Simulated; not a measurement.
# F8Na2Au2, r2SCAN: a self-consistent calculation at fixed positions

Program: an electronic-structure code (development build), plane waves with its own PAW datasets. The cell is disordered. It was generated, and needn't be a real material.

## Input

Lengths are in Å, energies in eV and positions fractional. Keys for the starting density, mixing and convergence are left out.

```yaml
crystal:
  lattice:
    - [5.941009, 0.583417, -0.196275]
    - [-0.073017, 6.664793, 0.310928]
    - [0.403929, -0.199769, 4.572354]
  atoms:
    - { symbol: F, position: [0.921257, 0.868174, 0.175724] }
    - { symbol: F, position: [0.827984, 0.354795, 0.050678] }
    - { symbol: F, position: [0.012349, 0.217661, 0.31576] }
    - { symbol: F, position: [0.410993, 0.242136, 0.143129] }
    - { symbol: F, position: [0.734546, 0.536056, 0.761211] }
    - { symbol: F, position: [0.78946, 0.666326, 0.407406] }
    - { symbol: F, position: [0.688431, 0.081986, 0.459646] }
    - { symbol: F, position: [0.525133, 0.541029, 0.375847] }
    - { symbol: Na, position: [0.523677, 0.857794, 0.030989] }
    - { symbol: Na, position: [0.063885, 0.897795, 0.658359] }
    - { symbol: Au, position: [0.145137, 0.547558, 0.158006] }
    - { symbol: Au, position: [0.325947, 0.295887, 0.648739] }
kpoints:
  mp_grid: { grid: [3, 3, 4], shift: [0.5, 0.0, 0.0] }
magnetization:
  spin_polarized: false
scf:
  occupations: { method: fermi_dirac }
  lower_state_search: "off"
hamiltonian:
  pseudopotentials: { kind: paw }
  xc: r2scan
basis:
  ecutwfc: 500
```

## Result

- Free energy: -35766.5814 eV per cell, -2980.5484 eV per atom (its zero depends on the PAW datasets)
- Energy extrapolated to zero smearing: -35766.4571 eV per cell
- Valence electrons: 112
- k-points at the start of the run: 19
- Spin: not polarised

Electrons near each atom are the smooth valence density's integral over a sphere (radii in Å: F 0.96, Na 1.40, Au 1.40). The spheres may overlap, only waves up to 11 Å⁻¹ are summed, and the values aren't ionic charges.

| Atom | Electrons |
|---|---|
| F 1 | 6.59 |
| F 2 | 6.45 |
| F 3 | 6.53 |
| F 4 | 6.60 |
| F 5 | 6.49 |
| F 6 | 6.52 |
| F 7 | 6.55 |
| F 8 | 6.55 |
| Na 9 | 8.12 |
| Na 10 | 8.15 |
| Au 11 | 17.49 |
| Au 12 | 17.44 |

Long-wave Fourier components of the smooth valence density, as the integral over the cell of the density times exp(-iG·r), in electrons:

| h k l | d, Å | Re | Im |
|---|---|---|---|
| 0 1 0 | 6.648 | -17.7 | -8.13 |
| 1 0 0 | 5.944 | 3.83 | -4.33 |
| 1 1 0 | 4.631 | -13.4 | 16.7 |
| 0 0 1 | 4.589 | -2.66 | -17.3 |
| 1 -1 0 | 4.255 | 14.7 | -2.35 |
| 0 1 -1 | 3.781 | -10.2 | 0.56 |
| 0 1 1 | 3.772 | 1.36 | 13.5 |
| 1 0 1 | 3.724 | 6.08 | -10.9 |
| 1 0 -1 | 3.546 | -1.57 | 6.25 |
| 0 2 0 | 3.324 | -2.29 | 6.16 |
| 1 1 1 | 3.323 | 1.93 | -3.14 |
| 1 1 -1 | 3.200 | -11.8 | -5.57 |
| 1 -1 1 | 3.180 | -5.04 | 18.0 |
| 1 -1 -1 | 3.063 | -38.6 | -5.31 |

This state isn't known to be the ground state.
